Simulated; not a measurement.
# Cr2Cl4, r2SCAN +U: a self-consistent calculation at fixed positions

Program: an electronic-structure code (development build), plane waves with its own PAW datasets. The cell is a known structure type with other elements put in, at an estimated volume. It was generated, and needn't be a real material.

## Input

Lengths are in Å, energies in eV and positions fractional. Keys for the starting density, mixing and convergence are left out.

```yaml
crystal:
  lattice:
    - [3.547975, 0.0, 0.0]
    - [-1.773988, 3.07264, 0.0]
    - [0.0, -4.096848, 11.816398]
  atoms:
    - { symbol: Cr, position: [0.0, 0.0, 0.0] }
    - { symbol: Cr, position: [0.0, 0.0, 0.5] }
    - { symbol: Cl, position: [0.2551, 0.5102, 0.38265] }
    - { symbol: Cl, position: [0.2551, 0.5102, 0.88265] }
    - { symbol: Cl, position: [0.7449, 0.4898, 0.11735] }
    - { symbol: Cl, position: [0.7449, 0.4898, 0.61735] }
kpoints:
  mp_grid: { grid: [6, 6, 2], shift: [0.0, 0.0, 0.5] }
magnetization:
  spin_polarized: true
scf:
  occupations: { method: gaussian, width: 0.2243 }
hamiltonian:
  pseudopotentials: { kind: paw }
  xc: r2scan
  hubbard:
    projectors: all-electron-ortho-atomic
    sites: [{ species: Cr, l: d, u_eff: 6.46 }]
    double_counting: amf
basis:
  ecutwfc: 500
```

## Result

- Free energy: -11117.1984 eV per cell, -1852.8664 eV per atom (its zero depends on the PAW datasets)
- Energy extrapolated to zero smearing: -11117.1984 eV per cell
- Valence electrons: 56
- k-points at the start of the run: 36 (the crystal's symmetry wasn't imposed)
- Spin: collinear, with every site's spin moment under 0.01 μB

Electrons near each atom are the smooth valence density's integral over a sphere (radii in Å: Cr 1.40, Cl 1.28). The spheres may overlap, only waves up to 11 Å⁻¹ are summed, and the values aren't ionic charges.

| Atom | Electrons |
|---|---|
| Cr 1 | 13.00 |
| Cr 2 | 13.00 |
| Cl 3 | 6.33 |
| Cl 4 | 6.33 |
| Cl 5 | 6.33 |
| Cl 6 | 6.33 |

Long-wave Fourier components of the smooth valence density, as the integral over the cell of the density times exp(-iG·r), in electrons:

| h k l | d, Å | Re | Im |
|---|---|---|---|
| 0 0 2 | 5.908 | 26.7 | 0.00 |
| 0 1 -2 | 3.027 | 18.2 | 0.00 |
| 1 -1 0 | 3.027 | 18.2 | 0.00 |
| 1 0 0 | 3.027 | 18.2 | 0.00 |
| 0 0 4 | 2.954 | 5.07 | 0.00 |
| 0 1 0 | 2.903 | 4.82 | 0.00 |
| 1 -1 2 | 2.903 | 4.82 | 0.00 |
| 1 0 -2 | 2.903 | 4.81 | 0.00 |
| 0 1 -4 | 2.525 | 26.9 | 0.00 |
| 1 -1 -2 | 2.525 | 26.9 | 0.00 |
| 1 0 2 | 2.525 | 26.9 | 0.00 |
| 0 1 2 | 2.322 | 13.8 | 0.00 |
| 1 -1 4 | 2.322 | 13.8 | 0.00 |
| 1 0 -4 | 2.322 | 13.8 | 0.00 |

This state isn't known to be the ground state.
